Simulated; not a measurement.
# Ni4Sb4S4, PBE: a self-consistent calculation at fixed positions

Program: an electronic-structure code (development build), plane waves with its own PAW datasets. The cell is a known structure type with other elements put in, then strained and with its atoms displaced. It was generated, and needn't be a real material.

## Input

Lengths are in Å, energies in eV and positions fractional. Keys for the starting density, mixing and convergence are left out.

```yaml
crystal:
  lattice:
    - [5.806541, -0.000288, 0.00025]
    - [-0.000288, 5.802896, 2.0e-05]
    - [0.00025, 2.0e-05, 5.803296]
  atoms:
    - { symbol: Ni, position: [0.999398, 0.016194, 0.969172] }
    - { symbol: Ni, position: [0.506328, 0.979212, 0.505705] }
    - { symbol: Ni, position: [0.479633, 0.512783, 0.036131] }
    - { symbol: Ni, position: [0.009145, 0.501696, 0.500907] }
    - { symbol: Sb, position: [0.591545, 0.615331, 0.590164] }
    - { symbol: Sb, position: [0.85991, 0.393909, 0.112227] }
    - { symbol: Sb, position: [0.108008, 0.886877, 0.385809] }
    - { symbol: Sb, position: [0.419711, 0.097935, 0.875573] }
    - { symbol: S, position: [0.362841, 0.400933, 0.372311] }
    - { symbol: S, position: [0.1336, 0.599866, 0.907578] }
    - { symbol: S, position: [0.892238, 0.116956, 0.637606] }
    - { symbol: S, position: [0.619035, 0.883871, 0.095885] }
kpoints:
  mp_grid: { grid: [3, 3, 3], shift: [0.0, 0.0, 0.0] }
magnetization:
  spin_polarized: false
scf:
  occupations: { method: fermi_dirac }
  lower_state_search: "off"
hamiltonian:
  pseudopotentials: { kind: paw }
  xc: pbe
basis:
  ecutwfc: 420
```

## Result

- Free energy: -52904.8118 eV per cell, -4408.7343 eV per atom (its zero depends on the PAW datasets)
- Energy extrapolated to zero smearing: -52904.7186 eV per cell
- Valence electrons: 156
- k-points at the start of the run: 14
- Spin: not polarised

Electrons near each atom are the smooth valence density's integral over a sphere (radii in Å: Ni 1.38, Sb 1.40, S 1.32). The spheres may overlap, only waves up to 11 Å⁻¹ are summed, and the values aren't ionic charges.

| Atom | Electrons |
|---|---|
| Ni 1 | 18.04 |
| Ni 2 | 18.14 |
| Ni 3 | 18.28 |
| Ni 4 | 17.98 |
| Sb 5 | 13.48 |
| Sb 6 | 13.39 |
| Sb 7 | 13.30 |
| Sb 8 | 13.55 |
| S 9 | 5.69 |
| S 10 | 5.54 |
| S 11 | 5.62 |
| S 12 | 5.70 |

Long-wave Fourier components of the smooth valence density, as its integral over the cell times exp(-iG·r), in electrons:

| h k l | d, Å | Re | Im |
|---|---|---|---|
| 1 0 0 | 5.806 | -3.33 | -0.74 |
| 0 0 1 | 5.803 | -0.80 | -0.53 |
| 0 1 0 | 5.803 | -0.30 | 3.50 |
| 1 0 1 | 4.105 | -0.15 | -7.41 |
| 1 -1 0 | 4.105 | -2.63 | -3.91 |
| 1 0 -1 | 4.104 | -0.43 | 10.3 |
| 1 1 0 | 4.104 | 2.62 | -13.6 |
| 0 1 1 | 4.103 | 2.66 | -6.53 |
| 0 1 -1 | 4.103 | -1.16 | -26.5 |
| 1 -1 1 | 3.351 | 29.1 | 2.98 |
| 1 -1 -1 | 3.351 | 33.8 | -2.78 |
| 1 1 1 | 3.351 | 34.4 | -7.70 |
| 1 1 -1 | 3.351 | 35.7 | 10.2 |
| 2 0 0 | 2.903 | 61.5 | 0.29 |

This state isn't known to be the ground state.
